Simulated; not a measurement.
# KCo2In8Sb, PBE with spin-orbit coupling: a self-consistent calculation at fixed positions

Program: an electronic-structure code (development build), plane waves with its own PAW datasets. The cell is a crystal's, with a point defect. It was generated, and needn't be a real material.

## Input

Lengths are in Å, energies in eV and positions fractional. Keys for the starting density, mixing and convergence are left out.

```yaml
crystal:
  lattice:
    - [4.751569, 7.944124, -0.049971]
    - [-4.443466, 7.766241, -0.054973]
    - [0.00241, -0.029196, 4.355794]
  atoms:
    - { symbol: K, position: [0.99704, 0.011822, 0.033179] }
    - { symbol: Co, position: [0.341036, 0.333545, 0.999746] }
    - { symbol: Co, position: [0.664757, 0.670999, 0.995103] }
    - { symbol: In, position: [0.19837, 0.227029, 0.506509] }
    - { symbol: In, position: [0.788342, 0.422308, 0.48677] }
    - { symbol: In, position: [0.591264, 0.19469, 0.471142] }
    - { symbol: In, position: [0.783004, 0.792594, 0.487272] }
    - { symbol: In, position: [0.213228, 0.598039, 0.491873] }
    - { symbol: In, position: [0.412015, 0.785791, 0.496121] }
    - { symbol: Sb, position: [0.99979, 0.498527, 0.006307] }
    - { symbol: In, position: [0.491833, 0.507146, 0.989141] }
    - { symbol: In, position: [0.492543, 0.005896, 0.993395] }
kpoints:
  mp_grid: { grid: [3, 3, 4], shift: [0.5, 0.0, 0.5] }
magnetization:
  noncollinear: true
  spin_orbit: true
scf:
  occupations: { method: fermi_dirac }
hamiltonian:
  pseudopotentials: { kind: paw_fr }
  xc: pbe
basis:
  ecutwfc: 420
```

## Result

- Free energy: -63075.7826 eV per cell, -5256.3152 eV per atom (its zero depends on the PAW datasets)
- Energy extrapolated to zero smearing: -63075.6672 eV per cell
- Valence electrons: 162
- k-points at the start of the run: 18
- Spin: spinor wavefunctions, with every site's spin moment under 0.01 μB

Electrons near each atom are the smooth valence density's integral over a sphere (radii in Å: K 1.40, Co 1.39, In 1.40, Sb 1.40). The spheres may overlap, only waves up to 11 Å⁻¹ are summed, and the values aren't ionic charges.

| Atom | Electrons |
|---|---|
| K 1 | 7.80 |
| Co 2 | 16.51 |
| Co 3 | 16.50 |
| In 4 | 11.38 |
| In 5 | 11.37 |
| In 6 | 11.38 |
| In 7 | 11.38 |
| In 8 | 11.37 |
| In 9 | 11.40 |
| Sb 10 | 13.06 |
| In 11 | 11.53 |
| In 12 | 11.52 |

Long-wave Fourier components of the smooth valence density, as its integral over the cell times exp(-iG·r), in electrons:

| h k l | d, Å | Re | Im |
|---|---|---|---|
| 1 0 0 | 8.069 | -27.4 | -0.14 |
| 1 1 0 | 7.850 | -28.7 | -0.23 |
| 0 1 0 | 7.800 | -30.1 | 0.99 |
| 2 1 0 | 4.626 | 16.2 | -4.73 |
| 1 -1 0 | 4.595 | 15.3 | 3.34 |
| 1 2 0 | 4.473 | 19.9 | 3.63 |
| 0 0 1 | 4.356 | 8.06 | -3.94 |
| 2 0 0 | 4.035 | -1.71 | 0.69 |
| 2 2 0 | 3.925 | 0.60 | 1.19 |
| 0 2 0 | 3.900 | -3.73 | -2.64 |
| 1 0 -1 | 3.842 | -12.1 | 0.86 |
| 1 1 -1 | 3.830 | -14.6 | 1.51 |
| 1 0 1 | 3.824 | -8.46 | -2.44 |
| 0 1 -1 | 3.816 | -11.0 | -0.47 |

This state isn't known to be the ground state.
